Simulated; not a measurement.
# Rb4Lu, PBE: a self-consistent calculation at fixed positions

Program: an electronic-structure code (development build), plane waves with its own PAW datasets. The cell is a known structure type with other elements put in, at an estimated volume. It was generated, and needn't be a real material.

## Input

Lengths are in Å, energies in eV and positions fractional. Keys for the starting density, mixing and convergence are left out.

```yaml
crystal:
  lattice:
    - [0.0, 0.0, 5.263642]
    - [4.221446, -4.221446, 2.631821]
    - [4.221446, 4.221446, -2.631821]
  atoms:
    - { symbol: Rb, position: [0.4, 0.8, 0.6] }
    - { symbol: Rb, position: [0.2, 0.4, 0.8] }
    - { symbol: Rb, position: [0.6, 0.2, 0.4] }
    - { symbol: Rb, position: [0.8, 0.6, 0.2] }
    - { symbol: Lu, position: [0.0, 0.0, 0.0] }
kpoints:
  mp_grid: { grid: [4, 3, 3], shift: [0.5, 0.0, 0.0] }
magnetization:
  spin_polarized: false
scf:
  occupations: { method: fermi_dirac, width: 0.0121 }
  lower_state_search: "off"
hamiltonian:
  pseudopotentials: { kind: paw }
  xc: pbe
basis:
  ecutwfc: 420
```

## Result

- Free energy: -27796.7163 eV per cell, -5559.3433 eV per atom (its zero depends on the PAW datasets)
- Energy extrapolated to zero smearing: -27796.7135 eV per cell
- Valence electrons: 61
- k-points at the start of the run: 18
- Spin: not polarised

Electrons near each atom are the smooth valence density's integral over a sphere (radii in Å: Rb 1.40, Lu 1.40). The spheres may overlap, only waves up to 11 Å⁻¹ are summed, and the values aren't ionic charges.

| Atom | Electrons |
|---|---|
| Rb 1 | 7.52 |
| Rb 2 | 7.52 |
| Rb 3 | 7.52 |
| Rb 4 | 7.52 |
| Lu 5 | 22.76 |

Long-wave Fourier components of the smooth valence density, as its integral over the cell times exp(-iG·r), in electrons:

| h k l | d, Å | Re | Im |
|---|---|---|---|
| 0 0 1 | 5.970 | 15.2 | 0.00 |
| 0 1 0 | 5.970 | 15.2 | 0.00 |
| 1 0 0 | 4.467 | 14.4 | 0.00 |
| 1 0 -1 | 4.467 | 14.4 | 0.00 |
| 1 1 0 | 4.467 | 14.4 | 0.00 |
| 1 1 -1 | 4.467 | 14.4 | 0.00 |
| 0 1 1 | 4.221 | 14.3 | 0.00 |
| 0 1 -1 | 4.221 | 14.3 | 0.00 |
| 1 0 1 | 3.068 | 34.1 | 0.00 |
| 1 0 -2 | 3.068 | 13.0 | 0.00 |
| 1 1 1 | 3.068 | 13.0 | 0.00 |
| 1 1 -2 | 3.068 | 34.1 | 0.00 |
| 1 2 0 | 3.068 | 34.1 | 0.00 |
| 1 2 -1 | 3.068 | 13.0 | 0.00 |

This state isn't known to be the ground state.
